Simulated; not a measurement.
# Nb2P2, PBE: a self-consistent calculation at fixed positions

Program: an electronic-structure code (development build), plane waves with its own PAW datasets. The cell is strained, with displaced atoms. It was generated, and needn't be a real material.

## Input

Lengths are in Å, energies in eV and positions fractional. Keys for the starting density, mixing and convergence are left out.

```yaml
crystal:
  lattice:
    - [0.05185, 3.406669, 0.034954]
    - [3.468386, 0.05185, -0.015907]
    - [1.78734, 1.669443, -5.664115]
  atoms:
    - { symbol: Nb, position: [0.969095, 0.978651, 0.009647] }
    - { symbol: Nb, position: [0.732601, 0.231817, 0.517474] }
    - { symbol: P, position: [0.485643, 0.528742, 0.015109] }
    - { symbol: P, position: [0.208815, 0.725435, 0.483586] }
kpoints:
  mp_grid: { grid: [6, 5, 3], shift: [0.0, 0.5, 0.0] }
magnetization:
  spin_polarized: false
scf:
  occupations: { method: fermi_dirac }
  lower_state_search: "off"
hamiltonian:
  pseudopotentials: { kind: paw }
  xc: pbe
basis:
  ecutwfc: 420
```

## Result

- Free energy: -10617.0248 eV per cell, -2654.2562 eV per atom (its zero depends on the PAW datasets)
- Energy extrapolated to zero smearing: -10616.9858 eV per cell
- Valence electrons: 36
- k-points at the start of the run: 46
- Spin: not polarised

Electrons near each atom are the smooth valence density's integral over a sphere (radii in Å: Nb 1.40, P 1.39). The spheres may overlap, only waves up to 11 Å⁻¹ are summed, and the values aren't ionic charges.

| Atom | Electrons |
|---|---|
| Nb 1 | 11.59 |
| Nb 2 | 11.55 |
| P 3 | 5.00 |
| P 4 | 4.95 |

Long-wave Fourier components of the smooth valence density, as its integral over the cell times exp(-iG·r), in electrons:

| h k l | d, Å | Re | Im |
|---|---|---|---|
| 0 0 1 | 5.673 | 0.05 | -0.20 |
| 0 1 1 | 3.325 | 5.98 | 6.68 |
| 0 1 0 | 3.307 | 5.83 | -3.89 |
| 1 0 0 | 3.280 | 5.00 | 6.65 |
| 1 0 1 | 3.243 | 4.46 | -4.43 |
| 0 0 2 | 2.836 | 15.6 | -2.12 |
| 0 1 2 | 2.568 | 3.46 | -3.87 |
| 1 0 -1 | 2.557 | 5.16 | -3.06 |
| 0 1 -1 | 2.543 | 3.12 | 5.44 |
| 1 0 2 | 2.504 | 5.35 | 4.87 |
| 1 1 1 | 2.467 | -0.03 | 0.11 |
| 1 -1 0 | 2.393 | -0.03 | 0.47 |
| 1 1 0 | 2.269 | 10.2 | 2.73 |
| 1 1 2 | 2.256 | 10.3 | 1.17 |

This state isn't known to be the ground state.
